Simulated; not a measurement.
# TbSn6Mn6, PBE: a self-consistent calculation at fixed positions

Program: an electronic-structure code (development build), plane waves with its own PAW datasets. The cell is strained, with displaced atoms. It was generated, and needn't be a real material.

## Input

Lengths are in Å, energies in eV and positions fractional. Keys for the starting density, mixing and convergence are left out.

```yaml
crystal:
  lattice:
    - [2.880249, 4.561705, -0.063971]
    - [-2.652145, 4.430009, 0.080005]
    - [-0.234918, 0.015105, 8.783536]
  atoms:
    - { symbol: Tb, position: [0.983524, 0.048109, 0.976584] }
    - { symbol: Sn, position: [0.331609, 0.313523, 0.474762] }
    - { symbol: Sn, position: [0.682051, 0.636375, 0.492529] }
    - { symbol: Sn, position: [0.336827, 0.307798, 0.00762] }
    - { symbol: Sn, position: [0.670925, 0.646341, 0.977027] }
    - { symbol: Sn, position: [0.028864, 0.979189, 0.677231] }
    - { symbol: Sn, position: [0.005228, 0.998505, 0.323364] }
    - { symbol: Mn, position: [0.517443, 0.453959, 0.72804] }
    - { symbol: Mn, position: [0.534861, 0.948182, 0.755563] }
    - { symbol: Mn, position: [0.015083, 0.550191, 0.719367] }
    - { symbol: Mn, position: [0.973675, 0.50714, 0.238671] }
    - { symbol: Mn, position: [0.452837, 0.997532, 0.218899] }
    - { symbol: Mn, position: [0.480562, 0.537257, 0.26331] }
kpoints:
  mp_grid: { grid: [4, 4, 2], shift: [0.0, 0.5, 0.5] }
magnetization:
  spin_polarized: false
scf:
  occupations: { method: fermi_dirac }
  lower_state_search: "off"
hamiltonian:
  pseudopotentials: { kind: paw }
  xc: pbe
basis:
  ecutwfc: 420
```

## Result

- Free energy: -69472.2737 eV per cell, -5344.0211 eV per atom (its zero depends on the PAW datasets)
- Energy extrapolated to zero smearing: -69471.5630 eV per cell
- Valence electrons: 193
- k-points at the start of the run: 16
- Spin: not polarised

Electrons near each atom are the smooth valence density's integral over a sphere (radii in Å: Tb 1.40, Sn 1.40, Mn 1.40). The spheres may overlap, only waves up to 11 Å⁻¹ are summed, and the values aren't ionic charges.

| Atom | Electrons |
|---|---|
| Tb 1 | 17.16 |
| Sn 2 | 12.50 |
| Sn 3 | 12.56 |
| Sn 4 | 12.63 |
| Sn 5 | 12.66 |
| Sn 6 | 12.63 |
| Sn 7 | 12.44 |
| Mn 8 | 14.72 |
| Mn 9 | 14.81 |
| Mn 10 | 14.89 |
| Mn 11 | 14.71 |
| Mn 12 | 14.92 |
| Mn 13 | 14.87 |

Long-wave Fourier components of the smooth valence density, as its integral over the cell times exp(-iG·r), in electrons:

| h k l | d, Å | Re | Im |
|---|---|---|---|
| 0 0 1 | 8.774 | 4.47 | 1.16 |
| 1 0 0 | 4.811 | -8.78 | -0.28 |
| 0 1 0 | 4.604 | -10.4 | 1.86 |
| 1 1 0 | 4.492 | -9.71 | -7.19 |
| 0 0 2 | 4.387 | -30.1 | -1.12 |
| 1 0 -1 | 4.297 | 10.2 | -0.25 |
| 0 1 1 | 4.158 | 8.23 | -2.32 |
| 1 0 1 | 4.144 | -4.80 | 3.86 |
| 1 1 1 | 4.007 | -8.28 | -1.25 |
| 0 1 -1 | 4.000 | 15.8 | -7.76 |
| 1 1 -1 | 3.990 | 9.52 | -7.43 |
| 1 0 -2 | 3.314 | 9.52 | 2.93 |
| 0 1 2 | 3.253 | 5.21 | -9.88 |
| 1 0 2 | 3.174 | 2.25 | 2.86 |

This state isn't known to be the ground state.
